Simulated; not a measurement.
# Ta12Se4, LDA: a self-consistent calculation at fixed positions

Program: an electronic-structure code (development build), plane waves with its own PAW datasets. The cell is a known structure type with other elements put in, at an estimated volume. It was generated, and needn't be a real material.

## Input

Lengths are in Å, energies in eV and positions fractional. Keys for the starting density, mixing and convergence are left out.

```yaml
crystal:
  lattice:
    - [0.0, 0.0, 4.951322]
    - [5.10885, -5.10885, 2.475661]
    - [5.10885, 5.10885, -2.475661]
  atoms:
    - { symbol: Ta, position: [0.8432, 0.0, 0.1864] }
    - { symbol: Ta, position: [0.1568, 0.1864, 0.0] }
    - { symbol: Ta, position: [0.6568, 0.0, 0.8136] }
    - { symbol: Ta, position: [0.3432, 0.8136, 0.0] }
    - { symbol: Ta, position: [0.45, 0.0, 0.4] }
    - { symbol: Ta, position: [0.55, 0.4, 0.0] }
    - { symbol: Ta, position: [0.05, 0.0, 0.6] }
    - { symbol: Ta, position: [0.95, 0.6, 0.0] }
    - { symbol: Ta, position: [0.0, 0.355, 0.355] }
    - { symbol: Ta, position: [0.645, 0.355, 0.645] }
    - { symbol: Ta, position: [0.0, 0.645, 0.645] }
    - { symbol: Ta, position: [0.355, 0.645, 0.355] }
    - { symbol: Se, position: [0.5, 0.2851, 0.2851] }
    - { symbol: Se, position: [0.2149, 0.2851, 0.7149] }
    - { symbol: Se, position: [0.5, 0.7149, 0.7149] }
    - { symbol: Se, position: [0.7851, 0.7149, 0.2851] }
kpoints:
  mp_grid: { grid: [4, 3, 3], shift: [0.5, 0.0, 0.0] }
magnetization:
  spin_polarized: false
scf:
  occupations: { method: fermi_dirac }
  lower_state_search: "off"
hamiltonian:
  pseudopotentials: { kind: paw }
  xc: lda
basis:
  ecutwfc: 420
```

## Result

- Free energy: -137727.3386 eV per cell, -8607.9587 eV per atom (its zero depends on the PAW datasets)
- Energy extrapolated to zero smearing: -137727.2066 eV per cell
- Valence electrons: 220
- k-points at the start of the run: 12
- Spin: not polarised

Electrons near each atom are the smooth valence density's integral over a sphere (radii in Å: Ta 1.40, Se 1.40). The spheres may overlap, only waves up to 11 Å⁻¹ are summed, and the values aren't ionic charges.

| Atom | Electrons |
|---|---|
| Ta 1 | 11.52 |
| Ta 2 | 11.52 |
| Ta 3 | 11.52 |
| Ta 4 | 11.52 |
| Ta 5 | 11.53 |
| Ta 6 | 11.53 |
| Ta 7 | 11.53 |
| Ta 8 | 11.53 |
| Ta 9 | 11.52 |
| Ta 10 | 11.52 |
| Ta 11 | 11.52 |
| Ta 12 | 11.52 |
| Se 13 | 15.86 |
| Se 14 | 15.85 |
| Se 15 | 15.86 |
| Se 16 | 15.85 |

Long-wave Fourier components of the smooth valence density, as its integral over the cell times exp(-iG·r), in electrons:

| h k l | d, Å | Re | Im |
|---|---|---|---|
| 0 0 1 | 7.225 | -4.70 | 0.00 |
| 0 1 0 | 7.225 | -4.70 | 0.00 |
| 0 1 1 | 5.109 | 0.77 | 0.00 |
| 0 1 -1 | 5.109 | 0.77 | 0.00 |
| 1 0 0 | 4.456 | -13.1 | 0.00 |
| 1 0 -1 | 4.456 | -13.1 | 0.00 |
| 1 1 0 | 4.456 | -13.1 | 0.00 |
| 1 1 -1 | 4.456 | -13.1 | 0.00 |
| 0 0 2 | 3.612 | -25.5 | 0.00 |
| 0 2 0 | 3.612 | -25.5 | 0.00 |
| 1 0 1 | 3.358 | 13.0 | 1.51 |
| 1 1 1 | 3.358 | 13.0 | 1.51 |
| 1 -1 0 | 3.358 | 13.0 | -1.51 |
| 1 -1 -1 | 3.358 | 13.0 | -1.51 |

This state isn't known to be the ground state.
